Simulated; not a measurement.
# Ru2Hg4, a composed functional: a self-consistent calculation at fixed positions

Program: an electronic-structure code (development build), plane waves with its own PAW datasets. The cell is a known structure type with other elements put in, at an estimated volume. It was generated, and needn't be a real material.

## Input

Lengths are in Å, energies in eV and positions fractional. Keys for the starting density, mixing and convergence are left out.

```yaml
crystal:
  lattice:
    - [0.0, 4.922155, 4.922155]
    - [4.922155, 0.0, 4.922155]
    - [4.922155, 4.922155, 0.0]
  atoms:
    - { symbol: Ru, position: [0.0, 0.0, 0.0] }
    - { symbol: Ru, position: [0.25, 0.25, 0.25] }
    - { symbol: Hg, position: [0.125, 0.125, 0.125] }
    - { symbol: Hg, position: [0.625, 0.125, 0.125] }
    - { symbol: Hg, position: [0.125, 0.125, 0.625] }
    - { symbol: Hg, position: [0.125, 0.625, 0.125] }
kpoints:
  mp_grid: { grid: [2, 2, 2], shift: [0, 0, 0] }
magnetization:
  spin_polarized: false
scf:
  occupations: { method: fermi_dirac }
hamiltonian:
  pseudopotentials: { kind: paw }
  xc: { exchange: pbesol, correlation: pbesol, exx: { coeff: 0.365 } }
basis:
  ecutwfc: 420
```

## Result

The hybrid ran on the mesh above. Its free energy and density were then corrected to a 3×3×3 mesh, by adding the change that a PBEsol run showed between the two meshes.

- Free energy: -66576.3095 eV per cell, -11096.0516 eV per atom (its zero depends on the PAW datasets)
- Valence electrons: 112
- k-points at the start of the run: 3
- Spin: not polarised

Electrons near each atom are the smooth valence density's integral over a sphere (radii in Å: Ru 1.40, Hg 1.40). The spheres may overlap, only waves up to 11 Å⁻¹ are summed, and the values aren't ionic charges.

| Atom | Electrons |
|---|---|
| Ru 1 | 17.14 |
| Ru 2 | 17.14 |
| Hg 3 | 19.50 |
| Hg 4 | 19.50 |
| Hg 5 | 19.50 |
| Hg 6 | 19.50 |

Long-wave Fourier components of the smooth valence density, as its integral over the cell times exp(-iG·r), in electrons:

| h k l | d, Å | Re | Im |
|---|---|---|---|
| 0 0 1 | 5.684 | 38.3 | -38.3 |
| 0 1 0 | 5.684 | 38.3 | -38.3 |
| 1 0 0 | 5.684 | 38.3 | -38.3 |
| 1 1 1 | 5.684 | 38.3 | 38.3 |
| 0 1 -1 | 3.481 | 22.0 | 0.00 |
| 1 0 -1 | 3.481 | 22.0 | 0.00 |
| 1 1 2 | 3.481 | 22.0 | 0.00 |
| 1 -1 0 | 3.481 | 22.0 | 0.00 |
| 1 2 1 | 3.481 | 22.0 | 0.00 |
| 2 1 1 | 3.481 | 22.0 | 0.00 |
| 0 1 2 | 2.968 | -7.83 | -7.83 |
| 0 2 1 | 2.968 | -7.83 | -7.83 |
| 1 0 2 | 2.968 | -7.83 | -7.83 |
| 1 1 -1 | 2.968 | -7.83 | 7.83 |

This state isn't known to be the ground state.
